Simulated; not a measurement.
# Si4Th2Os4, a composed functional: a self-consistent calculation at fixed positions

Program: an electronic-structure code (development build), plane waves with its own PAW datasets. The cell is strained, with displaced atoms. It was generated, and needn't be a real material.

## Input

Lengths are in Å, energies in eV and positions fractional. Keys for the starting density, mixing and convergence are left out.

```yaml
crystal:
  lattice:
    - [-2.117952, 2.214348, 5.01951]
    - [4.323102, -0.071612, 0.067825]
    - [1.974728, 6.233052, -4.905578]
  atoms:
    - { symbol: Si, position: [0.075598, 0.389591, 0.320195] }
    - { symbol: Si, position: [0.550161, 0.378618, 0.817495] }
    - { symbol: Si, position: [0.43911, 0.615193, 0.188973] }
    - { symbol: Si, position: [0.948268, 0.644558, 0.663208] }
    - { symbol: Th, position: [0.011105, 0.024408, 0.0085] }
    - { symbol: Th, position: [0.498087, 0.994146, 0.500839] }
    - { symbol: Os, position: [0.14046, 0.267042, 0.624721] }
    - { symbol: Os, position: [0.61622, 0.204528, 0.137584] }
    - { symbol: Os, position: [0.363818, 0.736931, 0.889286] }
    - { symbol: Os, position: [0.909006, 0.763895, 0.388125] }
kpoints:
  mp_grid: { grid: [4, 5, 3], shift: [0.5, 0.0, 0.0] }
magnetization:
  spin_polarized: false
scf:
  occupations: { method: fermi_dirac, width: 0.0246 }
  lower_state_search: "off"
hamiltonian:
  pseudopotentials: { kind: paw }
  xc: { exchange: { pbe: 0.64, rpbe: 0.36 }, correlation: pbesol }
basis:
  ecutwfc: 420
```

## Result

- Free energy: -74695.9250 eV per cell, -7469.5925 eV per atom (its zero depends on the PAW datasets)
- Energy extrapolated to zero smearing: -74695.9211 eV per cell
- Valence electrons: 104
- k-points at the start of the run: 30
- Spin: not polarised

Electrons near each atom are the smooth valence density's integral over a sphere (radii in Å: Si 1.40, Th 1.40, Os 1.40). The spheres may overlap, only waves up to 11 Å⁻¹ are summed, and the values aren't ionic charges.

| Atom | Electrons |
|---|---|
| Si 1 | 3.96 |
| Si 2 | 3.77 |
| Si 3 | 3.98 |
| Si 4 | 4.16 |
| Th 5 | 8.50 |
| Th 6 | 8.53 |
| Os 7 | 15.11 |
| Os 8 | 14.98 |
| Os 9 | 15.02 |
| Os 10 | 15.17 |

Long-wave Fourier components of the smooth valence density, as its integral over the cell times exp(-iG·r), in electrons:

| h k l | d, Å | Re | Im |
|---|---|---|---|
| 0 0 1 | 7.707 | -1.36 | -1.59 |
| 1 0 0 | 5.318 | 0.86 | -5.50 |
| 1 0 -1 | 5.022 | -36.8 | -0.80 |
| 0 1 0 | 4.015 | 8.56 | -0.02 |
| 1 0 1 | 3.930 | 3.99 | -0.21 |
| 1 -1 -1 | 3.923 | 4.87 | 0.78 |
| 0 0 2 | 3.853 | 9.13 | -0.98 |
| 1 -1 0 | 3.817 | -2.32 | 1.87 |
| 0 1 1 | 3.755 | 1.17 | -4.81 |
| 1 0 -2 | 3.589 | 0.75 | -3.96 |
| 0 1 -1 | 3.394 | 1.65 | 3.77 |
| 1 -1 -2 | 3.244 | -1.61 | 0.86 |
| 1 -1 1 | 3.072 | -24.2 | 5.96 |
| 0 1 2 | 2.969 | -24.2 | 2.06 |

This state isn't known to be the ground state.
